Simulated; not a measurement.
# Ba2Ti2O6, r2SCAN +U: a self-consistent calculation at fixed positions

Program: an electronic-structure code (development build), plane waves with its own PAW datasets. The cell matches entry 2100860 of the Crystallography Open Database, at 0.965 times its volume per atom.

## Input

Lengths are in Å, energies in eV and positions fractional. Keys for the starting density, mixing and convergence are left out.

```yaml
crystal:
  lattice:
    - [3.95248917, 3.95248917, 0.0]
    - [3.95248917, -3.95248917, 0.0]
    - [0.0, 0.0, 3.97047389]
  atoms:
    - { symbol: Ba, position: [0.0, 0.0, 0.0] }
    - { symbol: Ba, position: [0.5, 0.5, 0.0] }
    - { symbol: Ti, position: [0.0, 0.5, 0.5] }
    - { symbol: Ti, position: [0.5, 0.0, 0.5] }
    - { symbol: O, position: [0.0, 0.5, 0.0] }
    - { symbol: O, position: [0.5, 0.0, 0.0] }
    - { symbol: O, position: [0.25, 0.25, 0.5] }
    - { symbol: O, position: [0.75, 0.75, 0.5] }
    - { symbol: O, position: [0.25, 0.75, 0.5] }
    - { symbol: O, position: [0.75, 0.25, 0.5] }
kpoints:
  mp_grid: { grid: [3, 3, 5], shift: [0.0, 0.0, 0.0] }
magnetization:
  spin_polarized: false
scf:
  occupations: { method: fermi_dirac }
hamiltonian:
  pseudopotentials: { kind: paw }
  xc: r2scan
  hubbard:
    projectors: all-electron-ortho-atomic
    sites: [{ species: Ti, l: d, u: 5.34, j: 0.43 }]
basis:
  ecutwfc: 500
```

## Result

- Free energy: -20359.2793 eV per cell, -2035.9279 eV per atom (its zero depends on the PAW datasets)
- Energy extrapolated to zero smearing: -20359.2793 eV per cell
- Valence electrons: 80
- k-points at the start of the run: 9
- Spin: not polarised

Electrons near each atom are the smooth valence density's integral over a sphere (radii in Å: Ba 1.40, Ti 1.40, O 0.95). The spheres may overlap, only waves up to 11 Å⁻¹ are summed, and the values aren't ionic charges.

| Atom | Electrons |
|---|---|
| Ba 1 | 7.47 |
| Ba 2 | 7.47 |
| Ti 3 | 11.68 |
| Ti 4 | 11.68 |
| O 5 | 5.79 |
| O 6 | 5.79 |
| O 7 | 5.80 |
| O 8 | 5.80 |
| O 9 | 5.80 |
| O 10 | 5.80 |

Eigenvalues of the Hubbard occupation matrices (for one spin):

- Ti 3 3d: 0.15 0.15 0.16 0.29 0.29
- Ti 4 3d: 0.15 0.15 0.16 0.29 0.29

Long-wave Fourier components of the smooth valence density, as its integral over the cell times exp(-iG·r), in electrons:

| h k l | d, Å | Re | Im |
|---|---|---|---|
| 0 0 1 | 3.970 | -16.9 | 0.00 |
| 1 1 0 | 3.953 | -16.9 | 0.00 |
| 1 -1 0 | 3.953 | -16.9 | 0.00 |
| 1 1 1 | 2.801 | 10.6 | 0.00 |
| 1 1 -1 | 2.801 | 10.6 | 0.00 |
| 1 -1 1 | 2.801 | 10.6 | 0.00 |
| 1 -1 -1 | 2.801 | 10.6 | 0.00 |
| 2 0 0 | 2.795 | 10.5 | 0.00 |
| 0 2 0 | 2.795 | 10.5 | 0.00 |
| 0 2 1 | 2.285 | 14.2 | 0.00 |
| 0 2 -1 | 2.285 | 14.2 | 0.00 |
| 2 0 1 | 2.285 | 14.2 | 0.00 |
| 2 0 -1 | 2.285 | 14.2 | 0.00 |
| 0 0 2 | 1.985 | 29.4 | 0.00 |

This state isn't known to be the ground state.
